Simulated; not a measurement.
# Sc3SnBAg2Bi2Li4, a composed functional: a self-consistent calculation at fixed positions

Program: an electronic-structure code (development build), plane waves with its own PAW datasets. The cell is a stack of two films. It was generated, and needn't be a real material.

## Input

Lengths are in Å, energies in eV and positions fractional. Keys for the starting density, mixing and convergence are left out.

```yaml
crystal:
  lattice:
    - [4.438917, 0.0113, 0.091183]
    - [-0.0113, -4.530263, -0.058194]
    - [0.236393, 0.150869, 11.722127]
  atoms:
    - { symbol: Sc, position: [0.172844, 0.545724, 0.277035] }
    - { symbol: Sc, position: [0.667097, 0.53816, 0.090761] }
    - { symbol: Sc, position: [0.671623, 0.046408, 0.276089] }
    - { symbol: Sn, position: [0.16043, 0.036044, 0.095777] }
    - { symbol: B, position: [0.659952, 0.528548, 0.271584] }
    - { symbol: Ag, position: [0.858539, 0.50467, 0.467452] }
    - { symbol: Ag, position: [0.362972, 0.012245, 0.755696] }
    - { symbol: Bi, position: [0.360218, 0.507564, 0.610315] }
    - { symbol: Bi, position: [0.861706, 0.00687, 0.893525] }
    - { symbol: Li, position: [0.861463, 0.020372, 0.608528] }
    - { symbol: Li, position: [0.36596, 0.507733, 0.899814] }
    - { symbol: Li, position: [0.371657, 0.017673, 0.463838] }
    - { symbol: Li, position: [0.865315, 0.515962, 0.759408] }
kpoints:
  mp_grid: { grid: [4, 4, 2], shift: [0.5, 0.5, 0.5] }
magnetization:
  spin_polarized: false
scf:
  occupations: { method: fermi_dirac }
  lower_state_search: "off"
hamiltonian:
  pseudopotentials: { kind: paw }
  xc: { exchange: { slater: 0.45, rpbe: 0.55 }, correlation: lda }
basis:
  ecutwfc: 420
```

## Result

- Free energy: -53128.8959 eV per cell, -4086.8381 eV per atom (its zero depends on the PAW datasets)
- Energy extrapolated to zero smearing: -53128.8330 eV per cell
- Valence electrons: 130
- k-points at the start of the run: 16
- Spin: not polarised

Electrons near each atom are the smooth valence density's integral over a sphere (radii in Å: Sc 1.40, Sn 1.40, B 1.15, Ag 1.40, Bi 1.40, Li 1.40). The spheres may overlap, only waves up to 11 Å⁻¹ are summed, and the values aren't ionic charges.

| Atom | Electrons |
|---|---|
| Sc 1 | 9.87 |
| Sc 2 | 9.73 |
| Sc 3 | 9.79 |
| Sn 4 | 12.45 |
| B 5 | 3.08 |
| Ag 6 | 18.23 |
| Ag 7 | 18.27 |
| Bi 8 | 13.09 |
| Bi 9 | 13.12 |
| Li 10 | 2.70 |
| Li 11 | 2.66 |
| Li 12 | 2.72 |
| Li 13 | 2.83 |

Long-wave Fourier components of the smooth valence density, as its integral over the cell times exp(-iG·r), in electrons:

| h k l | d, Å | Re | Im |
|---|---|---|---|
| 0 0 1 | 11.712 | -3.69 | 1.47 |
| 0 0 2 | 5.856 | -7.10 | -3.69 |
| 0 1 0 | 4.529 | 0.07 | -0.99 |
| 1 0 0 | 4.436 | -0.03 | 0.36 |
| 0 1 -1 | 4.261 | 27.4 | -17.3 |
| 1 0 1 | 4.205 | 14.1 | -11.8 |
| 0 1 1 | 4.188 | 29.4 | 15.1 |
| 1 0 -1 | 4.094 | -11.3 | 7.80 |
| 0 0 3 | 3.904 | -10.2 | -6.57 |
| 0 1 -2 | 3.628 | -20.8 | -7.27 |
| 1 0 2 | 3.607 | -0.07 | 26.5 |
| 0 1 2 | 3.539 | -20.6 | 8.39 |
| 1 0 -2 | 3.469 | 31.9 | 6.21 |
| 1 -1 0 | 3.176 | -3.05 | -10.3 |

This state isn't known to be the ground state.
